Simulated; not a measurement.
# Ca2Zn2Si2H, r2SCAN +U: a self-consistent calculation at fixed positions

Program: an electronic-structure code (development build), plane waves with its own PAW datasets. The cell is a crystal's, with a point defect. It was generated, and needn't be a real material.

## Input

Lengths are in Å, energies in eV and positions fractional. Keys for the starting density, mixing and convergence are left out.

```yaml
crystal:
  lattice:
    - [3.967647, 0.045054, -0.039814]
    - [0.045054, 3.966038, 0.020861]
    - [-0.077216, 0.040459, 7.631657]
  atoms:
    - { symbol: Ca, position: [0.220636, 0.235576, 0.142813] }
    - { symbol: Ca, position: [0.761125, 0.740953, 0.843385] }
    - { symbol: Zn, position: [0.738241, 0.260084, 0.502067] }
    - { symbol: Zn, position: [0.259135, 0.75502, 0.507431] }
    - { symbol: Si, position: [0.24814, 0.245752, 0.655716] }
    - { symbol: Si, position: [0.749365, 0.743287, 0.340448] }
    - { symbol: H, position: [0.750422, 0.250049, 0.003174] }
kpoints:
  mp_grid: { grid: [5, 5, 3], shift: [0.5, 0.0, 0.0] }
magnetization:
  spin_polarized: false
scf:
  occupations: { method: fermi_dirac }
  lower_state_search: "off"
hamiltonian:
  pseudopotentials: { kind: paw }
  xc: r2scan
  hubbard:
    projectors: all-electron-ortho-atomic
    sites: [{ species: Zn, l: d, u_eff: 3.79 }]
basis:
  ecutwfc: 500
```

## Result

- Free energy: -11589.9238 eV per cell, -1655.7034 eV per atom (its zero depends on the PAW datasets)
- Energy extrapolated to zero smearing: -11589.8946 eV per cell
- Valence electrons: 53
- k-points at the start of the run: 38
- Spin: not polarised

Electrons near each atom are the smooth valence density's integral over a sphere (radii in Å: Ca 1.40, Zn 1.40, Si 1.40, H 0.66). The spheres may overlap, only waves up to 11 Å⁻¹ are summed, and the values aren't ionic charges.

| Atom | Electrons |
|---|---|
| Ca 1 | 8.44 |
| Ca 2 | 8.45 |
| Zn 3 | 11.89 |
| Zn 4 | 11.86 |
| Si 5 | 3.66 |
| Si 6 | 3.56 |
| H 7 | 0.68 |

Eigenvalues of the Hubbard occupation matrices (for one spin):

- Zn 3 3d: 0.99 0.99 0.99 1.00 1.00
- Zn 4 3d: 0.99 0.99 0.99 1.00 1.00

Long-wave Fourier components of the smooth valence density, as its integral over the cell times exp(-iG·r), in electrons:

| h k l | d, Å | Re | Im |
|---|---|---|---|
| 0 0 1 | 7.630 | -14.7 | 1.06 |
| 1 0 0 | 3.966 | 0.49 | 1.08 |
| 0 1 0 | 3.965 | -0.10 | -0.98 |
| 0 0 2 | 3.815 | 14.1 | -1.56 |
| 1 0 -1 | 3.549 | 9.15 | 1.15 |
| 0 1 1 | 3.534 | -7.23 | -2.00 |
| 0 1 -1 | 3.503 | 8.15 | -0.70 |
| 1 0 1 | 3.490 | -4.79 | 0.04 |
| 1 1 0 | 2.837 | 4.81 | -2.13 |
| 1 0 -2 | 2.778 | 10.4 | 0.50 |
| 1 -1 0 | 2.773 | -4.77 | -1.12 |
| 0 1 2 | 2.764 | -11.1 | -2.56 |
| 0 1 -2 | 2.734 | 10.4 | -0.94 |
| 1 0 2 | 2.722 | -13.0 | -0.57 |

This state isn't known to be the ground state.
